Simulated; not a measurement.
# W2O4, PBEsol +U: a self-consistent calculation at fixed positions

Program: an electronic-structure code (development build), plane waves with its own PAW datasets. The cell is a known structure type with other elements put in, at an estimated volume. It was generated, and needn't be a real material.

## Input

Lengths are in Å, energies in eV and positions fractional. Keys for the starting density, mixing and convergence are left out.

```yaml
crystal:
  lattice:
    - [4.64633265, 0.0, 0.0]
    - [0.0, 4.64633265, 0.0]
    - [0.0, 0.0, 3.05427456]
  atoms:
    - { symbol: W, position: [0.0, 0.0, 0.0], spin: 2.0 }
    - { symbol: W, position: [0.5, 0.5, 0.5], spin: 2.0 }
    - { symbol: O, position: [0.304, 0.304, 0.0] }
    - { symbol: O, position: [0.696, 0.696, 0.0] }
    - { symbol: O, position: [0.804, 0.196, 0.5] }
    - { symbol: O, position: [0.196, 0.804, 0.5] }
kpoints:
  mp_grid: { grid: [4, 4, 6], shift: [0.0, 0.0, 0.0] }
magnetization:
  spin_polarized: true
scf:
  occupations: { method: fermi_dirac }
hamiltonian:
  pseudopotentials: { kind: paw }
  xc: pbesol
  hubbard:
    projectors: all-electron-ortho-atomic
    sites: [{ species: W, l: d, u_eff: 3.59 }]
basis:
  ecutwfc: 420
```

## Result

- Free energy: -22749.6843 eV per cell, -3791.6140 eV per atom (its zero depends on the PAW datasets)
- Energy extrapolated to zero smearing: -22749.6680 eV per cell
- Valence electrons: 52
- k-points at the start of the run: 24
- Spin: collinear
- Total spin moment of the cell: about 4.0 μB

Electrons near each atom are the smooth valence density's integral over a sphere (radii in Å: W 1.40, O 0.95). The spheres may overlap, only waves up to 11 Å⁻¹ are summed, and the values aren't ionic charges. The spin moments are the program's own, from other spheres that don't overlap.

| Atom | Electrons | Spin moment, μB |
|---|---|---|
| W 1 | 13.11 | 1.00 |
| W 2 | 13.11 | 1.00 |
| O 3 | 5.86 | -0.01 |
| O 4 | 5.86 | -0.01 |
| O 5 | 5.86 | -0.01 |
| O 6 | 5.86 | -0.01 |

Long-wave Fourier components of the smooth valence density, as its integral over the cell times exp(-iG·r), in electrons:

| h k l | d, Å | Re | Im |
|---|---|---|---|
| 1 1 0 | 3.285 | 18.0 | 0.00 |
| 1 -1 0 | 3.285 | 18.0 | 0.00 |
| 0 1 1 | 2.552 | 6.58 | 0.00 |
| 0 1 -1 | 2.552 | 6.58 | 0.00 |
| 1 0 1 | 2.552 | 6.58 | 0.00 |
| 1 0 -1 | 2.552 | 6.58 | 0.00 |
| 0 2 0 | 2.323 | -0.81 | 0.00 |
| 2 0 0 | 2.323 | -0.81 | 0.00 |
| 1 1 1 | 2.237 | -12.4 | 0.00 |
| 1 1 -1 | 2.237 | -12.4 | 0.00 |
| 1 -1 1 | 2.237 | 12.4 | 0.00 |
| 1 -1 -1 | 2.237 | 12.4 | 0.00 |
| 1 2 0 | 2.078 | 7.60 | 0.00 |
| 1 -2 0 | 2.078 | -7.60 | 0.00 |

This state isn't known to be the ground state.
